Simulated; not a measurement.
# Li4Be2Cl8, r2SCAN: a self-consistent calculation at fixed positions

Program: an electronic-structure code (development build), plane waves with its own PAW datasets. The cell is a crystal's, with a point defect. It was generated, and needn't be a real material.

## Input

Lengths are in Å, energies in eV and positions fractional. Keys for the starting density, mixing and convergence are left out.

```yaml
crystal:
  lattice:
    - [-7.423868, 0.047874, 0.02971]
    - [3.400915, -3.897143, 5.191035]
    - [-3.441501, 3.783565, 5.134049]
  atoms:
    - { symbol: Li, position: [0.714096, 0.810426, 0.852482] }
    - { symbol: Li, position: [0.232891, 0.193191, 0.223952] }
    - { symbol: Li, position: [0.967522, 0.465159, 0.501859] }
    - { symbol: Be, position: [0.47579, 0.464874, 0.490104] }
    - { symbol: Be, position: [0.487869, 0.014385, 0.500188] }
    - { symbol: Li, position: [0.989956, 0.51879, 0.008302] }
    - { symbol: Cl, position: [0.021938, 0.266488, 0.759502] }
    - { symbol: Cl, position: [0.546205, 0.788745, 0.257785] }
    - { symbol: Cl, position: [0.985422, 0.724156, 0.255978] }
    - { symbol: Cl, position: [0.514015, 0.260011, 0.716228] }
    - { symbol: Cl, position: [0.967351, 0.278687, 0.262915] }
    - { symbol: Cl, position: [0.469626, 0.226734, 0.251854] }
    - { symbol: Cl, position: [0.962093, 0.702388, 0.78197] }
    - { symbol: Cl, position: [0.503783, 0.748065, 0.732406] }
kpoints:
  mp_grid: { grid: [3, 3, 3], shift: [0.0, 0.0, 0.0] }
magnetization:
  spin_polarized: false
scf:
  occupations: { method: methfessel_paxton, width: 0.0614 }
  lower_state_search: "off"
hamiltonian:
  pseudopotentials: { kind: paw }
  xc: r2scan
basis:
  ecutwfc: 500
```

## Result

- Free energy: -9695.1162 eV per cell, -692.5083 eV per atom (its zero depends on the PAW datasets)
- Energy extrapolated to zero smearing: -9695.1162 eV per cell
- Valence electrons: 72
- k-points at the start of the run: 14
- Spin: not polarised

Electrons near each atom are the smooth valence density's integral over a sphere (radii in Å: Li 1.40, Be 1.31, Cl 1.28). The spheres may overlap, only waves up to 11 Å⁻¹ are summed, and the values aren't ionic charges.

| Atom | Electrons |
|---|---|
| Li 1 | 3.22 |
| Li 2 | 3.69 |
| Li 3 | 2.80 |
| Be 4 | 1.03 |
| Be 5 | 1.02 |
| Li 6 | 2.86 |
| Cl 7 | 6.20 |
| Cl 8 | 6.18 |
| Cl 9 | 6.22 |
| Cl 10 | 6.19 |
| Cl 11 | 6.29 |
| Cl 12 | 6.32 |
| Cl 13 | 6.27 |
| Cl 14 | 6.25 |

Long-wave Fourier components of the smooth valence density, as the integral over the cell of the density times exp(-iG·r), in electrons:

| h k l | d, Å | Re | Im |
|---|---|---|---|
| 0 1 0 | 6.204 | -5.66 | -0.73 |
| 0 0 1 | 6.075 | -1.95 | -0.84 |
| 1 0 1 | 6.036 | 2.04 | -0.33 |
| 1 -1 0 | 6.000 | -2.68 | -0.27 |
| 1 0 0 | 5.511 | 2.75 | 3.86 |
| 0 1 1 | 5.162 | -3.25 | 0.59 |
| 1 -1 1 | 5.141 | -0.68 | 1.12 |
| 0 1 -1 | 3.817 | 3.67 | 5.27 |
| 1 1 1 | 3.807 | -2.23 | 3.47 |
| 1 -1 -1 | 3.729 | 3.38 | -1.24 |
| 2 -1 1 | 3.703 | -3.98 | 5.25 |
| 1 -2 0 | 3.662 | 6.58 | 1.02 |
| 1 0 2 | 3.623 | -0.24 | 3.94 |
| 1 1 0 | 3.333 | -14.2 | -1.39 |

This state isn't known to be the ground state.
